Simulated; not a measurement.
# Mn4Co4, r2SCAN: a self-consistent calculation at fixed positions

Program: an electronic-structure code (development build), plane waves with its own PAW datasets. The cell is disordered. It was generated, and needn't be a real material.

## Input

Lengths are in Å, energies in eV and positions fractional. Keys for the starting density, mixing and convergence are left out.

```yaml
crystal:
  lattice:
    - [4.265579, -0.270489, 0.098911]
    - [-0.597102, 4.673954, -0.500519]
    - [0.348176, -0.422182, 4.615215]
  atoms:
    - { symbol: Mn, position: [0.232893, 0.674536, 0.49439] }
    - { symbol: Mn, position: [0.446753, 0.550121, 0.007909] }
    - { symbol: Mn, position: [0.661708, 0.937527, 0.761207] }
    - { symbol: Mn, position: [0.992427, 0.753777, 0.017473] }
    - { symbol: Co, position: [0.543458, 0.023993, 0.262943] }
    - { symbol: Co, position: [0.256937, 0.153784, 0.6783] }
    - { symbol: Co, position: [0.717126, 0.52088, 0.387166] }
    - { symbol: Co, position: [0.053083, 0.210492, 0.285239] }
kpoints:
  mp_grid: { grid: [4, 4, 4], shift: [0.5, 0.5, 0.5] }
magnetization:
  spin_polarized: false
scf:
  occupations: { method: fermi_dirac }
  lower_state_search: "off"
hamiltonian:
  pseudopotentials: { kind: paw }
  xc: r2scan
basis:
  ecutwfc: 500
```

## Result

- Free energy: -36134.4830 eV per cell, -4516.8104 eV per atom (its zero depends on the PAW datasets)
- Energy extrapolated to zero smearing: -36134.2696 eV per cell
- Valence electrons: 128
- k-points at the start of the run: 32
- Spin: not polarised

Electrons near each atom are the smooth valence density's integral over a sphere (radii in Å: Mn 1.40, Co 1.39). The spheres may overlap, only waves up to 11 Å⁻¹ are summed, and the values aren't ionic charges.

| Atom | Electrons |
|---|---|
| Mn 1 | 15.40 |
| Mn 2 | 15.31 |
| Mn 3 | 15.06 |
| Mn 4 | 15.10 |
| Co 5 | 17.54 |
| Co 6 | 17.33 |
| Co 7 | 17.40 |
| Co 8 | 17.44 |

Long-wave Fourier components of the smooth valence density, as its integral over the cell times exp(-iG·r), in electrons:

| h k l | d, Å | Re | Im |
|---|---|---|---|
| 0 1 0 | 4.568 | 6.17 | 5.91 |
| 0 0 1 | 4.540 | -8.65 | -15.3 |
| 1 0 0 | 4.187 | -8.34 | -6.34 |
| 0 1 -1 | 3.575 | 6.71 | 1.34 |
| 1 -1 0 | 3.395 | 6.62 | 2.79 |
| 1 0 1 | 3.187 | 9.24 | 0.34 |
| 1 -1 1 | 3.015 | 10.6 | 13.2 |
| 1 0 -1 | 2.980 | -9.83 | 9.28 |
| 0 1 1 | 2.953 | -5.25 | 19.9 |
| 1 1 0 | 2.850 | -11.7 | -4.39 |
| 1 -1 -1 | 2.496 | 8.87 | -6.46 |
| 1 1 -1 | 2.496 | 17.7 | 24.0 |
| 1 1 1 | 2.339 | -6.69 | 11.3 |
| 0 2 0 | 2.284 | 6.68 | -26.4 |

This state isn't known to be the ground state.
